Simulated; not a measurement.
# SCH2, PBE: a self-consistent calculation at fixed positions

Program: an electronic-structure code (development build), plane waves with its own PAW datasets. The system is an isolated atom, molecule or cluster in a periodic box.

## Input

Lengths are in Å, energies in eV and positions fractional. Keys for the starting density, mixing and convergence are left out.

```yaml
crystal:
  lattice:
    - [10.144254, 0.0, 0.0]
    - [0.0, 9.164894, 0.0]
    - [0.0, 0.0, 10.839234]
  atoms:
    - { symbol: S, position: [0.596160995, 0.546472165, 0.600372629], spin: 1.0 }
    - { symbol: C, position: [0.484962571, 0.472609043, 0.483182939], spin: 1.0 }
    - { symbol: H, position: [0.535375323, 0.449891102, 0.399627371] }
    - { symbol: H, position: [0.403839005, 0.550108898, 0.46608792] }
kpoints:
  mp_grid: { grid: [1, 1, 1], shift: [0.0, 0.0, 0.0] }
magnetization:
  spin_polarized: true
scf:
  occupations: { method: fermi_dirac, width: 0.0153 }
hamiltonian:
  pseudopotentials: { kind: paw }
  xc: pbe
basis:
  ecutwfc: 420
```

## Result

- Free energy: -1182.4329 eV per cell, -295.6082 eV per atom (its zero depends on the PAW datasets)
- Energy extrapolated to zero smearing: -1182.4329 eV per cell
- Valence electrons: 12
- k-points at the start of the run: 1
- Spin: collinear, with every site's spin moment under 0.01 μB

Electrons near each atom are the smooth valence density's integral over a sphere (radii in Å: S 1.32, C 1.06, H 0.66). The spheres may overlap, only waves up to 11 Å⁻¹ are summed, and the values aren't ionic charges.

| Atom | Electrons |
|---|---|
| S 1 | 5.19 |
| C 2 | 4.04 |
| H 3 | 0.90 |
| H 4 | 0.85 |

Long-wave Fourier components of the smooth valence density, as its integral over the cell times exp(-iG·r), in electrons:

| h k l | d, Å | Re | Im |
|---|---|---|---|
| 0 0 1 | 10.839 | -10.0 | 2.28 |
| 1 0 0 | 10.144 | -10.1 | 2.53 |
| 0 1 0 | 9.165 | -10.7 | 0.93 |
| 1 0 1 | 7.407 | 6.73 | -3.34 |
| 1 0 -1 | 7.407 | 10.2 | -0.21 |
| 0 1 1 | 6.998 | 7.98 | -2.53 |
| 0 1 -1 | 6.998 | 10.1 | 1.32 |
| 1 1 0 | 6.801 | 8.36 | -2.78 |
| 1 -1 0 | 6.801 | 9.65 | -1.59 |
| 1 1 1 | 5.761 | -4.76 | 2.70 |
| 1 1 -1 | 5.761 | -9.59 | 1.05 |
| 1 -1 1 | 5.761 | -7.43 | 2.96 |
| 1 -1 -1 | 5.761 | -8.79 | -0.59 |
| 0 0 2 | 5.420 | 5.72 | -2.64 |

This state isn't known to be the ground state.
